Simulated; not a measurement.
# CrFe2As2, r2SCAN: a self-consistent calculation at fixed positions

Program: an electronic-structure code (development build), plane waves with its own PAW datasets. The cell is a known structure type with other elements put in, then strained and with its atoms displaced. It was generated, and needn't be a real material.

## Input

Lengths are in Å, energies in eV and positions fractional. Keys for the starting density, mixing and convergence are left out.

```yaml
crystal:
  lattice:
    - [-2.552071, 2.536148, -0.018184]
    - [0.023543, 2.520049, 5.574688]
    - [2.565362, 2.549574, -0.002618]
  atoms:
    - { symbol: Cr, position: [0.00145, 0.000609, 0.010172] }
    - { symbol: Fe, position: [0.774702, 0.495805, 0.250561] }
    - { symbol: Fe, position: [0.272049, 0.494534, 0.726666] }
    - { symbol: As, position: [0.634166, 0.728765, 0.618891] }
    - { symbol: As, position: [0.356277, 0.277504, 0.338976] }
kpoints:
  mp_grid: { grid: [5, 3, 5], shift: [0.5, 0.0, 0.5] }
magnetization:
  spin_polarized: false
scf:
  occupations: { method: fermi_dirac }
  lower_state_search: "off"
hamiltonian:
  pseudopotentials: { kind: paw }
  xc: r2scan
basis:
  ecutwfc: 500
```

## Result

- Free energy: -22079.1196 eV per cell, -4415.8239 eV per atom (its zero depends on the PAW datasets)
- Energy extrapolated to zero smearing: -22078.9919 eV per cell
- Valence electrons: 76
- k-points at the start of the run: 38
- Spin: not polarised

Electrons near each atom are the smooth valence density's integral over a sphere (radii in Å: Cr 1.40, Fe 1.40, As 1.40). The spheres may overlap, only waves up to 11 Å⁻¹ are summed, and the values aren't ionic charges.

| Atom | Electrons |
|---|---|
| Cr 1 | 12.78 |
| Fe 2 | 16.75 |
| Fe 3 | 16.74 |
| As 4 | 14.74 |
| As 5 | 14.92 |

Long-wave Fourier components of the smooth valence density, as its integral over the cell times exp(-iG·r), in electrons:

| h k l | d, Å | Re | Im |
|---|---|---|---|
| 0 1 0 | 5.585 | -20.6 | -0.85 |
| 0 0 1 | 3.442 | -5.56 | -2.64 |
| 0 1 1 | 3.439 | -2.34 | -2.14 |
| 1 0 0 | 3.435 | -3.68 | -0.54 |
| 1 1 0 | 3.414 | -4.55 | -0.24 |
| 0 2 0 | 2.792 | 12.7 | 2.01 |
| 1 -1 0 | 2.600 | 23.9 | 0.77 |
| 0 1 -1 | 2.596 | 25.3 | -1.91 |
| 0 2 1 | 2.592 | 21.8 | 0.56 |
| 1 2 0 | 2.574 | 23.9 | -0.30 |
| 1 0 -1 | 2.559 | 5.85 | 3.16 |
| 1 1 1 | 2.543 | 5.27 | 2.85 |
| 1 -1 -1 | 2.332 | 23.9 | -4.10 |
| 1 0 1 | 2.321 | 23.8 | -2.53 |

This state isn't known to be the ground state.
